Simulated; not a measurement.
# Hg2Cl8PdCs2, a composed functional: a self-consistent calculation at fixed positions

Program: an electronic-structure code (development build), plane waves with its own PAW datasets. The cell is a known structure type with other elements put in, at an estimated volume. It was generated, and needn't be a real material.

## Input

Lengths are in Å, energies in eV and positions fractional. Keys for the starting density, mixing and convergence are left out.

```yaml
crystal:
  lattice:
    - [5.707954, 3.399773, 0.0]
    - [5.707954, -3.399773, 0.0]
    - [3.347554, 0.0, -9.217345]
  atoms:
    - { symbol: Hg, position: [0.1336, 0.1336, 0.6018] }
    - { symbol: Hg, position: [0.8664, 0.8664, 0.3982] }
    - { symbol: Cl, position: [0.9191, 0.9191, 0.691] }
    - { symbol: Cl, position: [0.0809, 0.0809, 0.309] }
    - { symbol: Cl, position: [0.8981, 0.3693, 0.865] }
    - { symbol: Cl, position: [0.6307, 0.1019, 0.135] }
    - { symbol: Cl, position: [0.1019, 0.6307, 0.135] }
    - { symbol: Cl, position: [0.3693, 0.8981, 0.865] }
    - { symbol: Pd, position: [0.0, 0.0, 0.0] }
    - { symbol: Cs, position: [0.3732, 0.3732, 0.8335] }
    - { symbol: Cs, position: [0.6268, 0.6268, 0.1665] }
    - { symbol: Cl, position: [0.3472, 0.3472, 0.499] }
    - { symbol: Cl, position: [0.6528, 0.6528, 0.501] }
kpoints:
  mp_grid: { grid: [3, 3, 2], shift: [0.0, 0.0, 0.0] }
magnetization:
  spin_polarized: false
scf:
  occupations: { method: fermi_dirac }
  lower_state_search: "off"
hamiltonian:
  pseudopotentials: { kind: paw }
  xc: { exchange: { b88: 0.37, rpw86: 0.63 }, correlation: lyp }
basis:
  ecutwfc: 420
```

## Result

- Free energy: -54903.1005 eV per cell, -4223.3154 eV per atom (its zero depends on the PAW datasets)
- Energy extrapolated to zero smearing: -54903.1004 eV per cell
- Valence electrons: 132
- k-points at the start of the run: 8
- Spin: not polarised

Electrons near each atom are the smooth valence density's integral over a sphere (radii in Å: Hg 1.40, Cl 1.28, Pd 1.40, Cs 1.40). The spheres may overlap, only waves up to 11 Å⁻¹ are summed, and the values aren't ionic charges.

| Atom | Electrons |
|---|---|
| Hg 1 | 18.59 |
| Hg 2 | 18.59 |
| Cl 3 | 6.24 |
| Cl 4 | 6.24 |
| Cl 5 | 6.28 |
| Cl 6 | 6.28 |
| Cl 7 | 6.28 |
| Cl 8 | 6.28 |
| Pd 9 | 17.45 |
| Cs 10 | 6.71 |
| Cs 11 | 6.71 |
| Cl 12 | 6.24 |
| Cl 13 | 6.24 |

Long-wave Fourier components of the smooth valence density, as its integral over the cell times exp(-iG·r), in electrons:

| h k l | d, Å | Re | Im |
|---|---|---|---|
| 0 0 1 | 9.217 | -5.72 | 0.00 |
| 0 1 0 | 5.744 | 34.6 | 0.00 |
| 1 0 0 | 5.744 | 34.6 | 0.00 |
| 1 1 1 | 5.529 | 36.0 | 0.00 |
| 1 1 0 | 5.365 | 11.1 | 0.00 |
| 0 1 1 | 5.331 | 15.3 | 0.00 |
| 1 0 1 | 5.331 | 15.3 | 0.00 |
| 0 0 2 | 4.609 | 18.5 | 0.00 |
| 0 1 -1 | 4.518 | -19.7 | 0.00 |
| 1 0 -1 | 4.518 | -19.7 | 0.00 |
| 1 1 2 | 4.295 | -6.42 | 0.00 |
| 1 1 -1 | 4.072 | 0.04 | 0.00 |
| 0 1 2 | 3.966 | 0.05 | 0.00 |
| 1 0 2 | 3.966 | 0.05 | 0.00 |

This state isn't known to be the ground state.
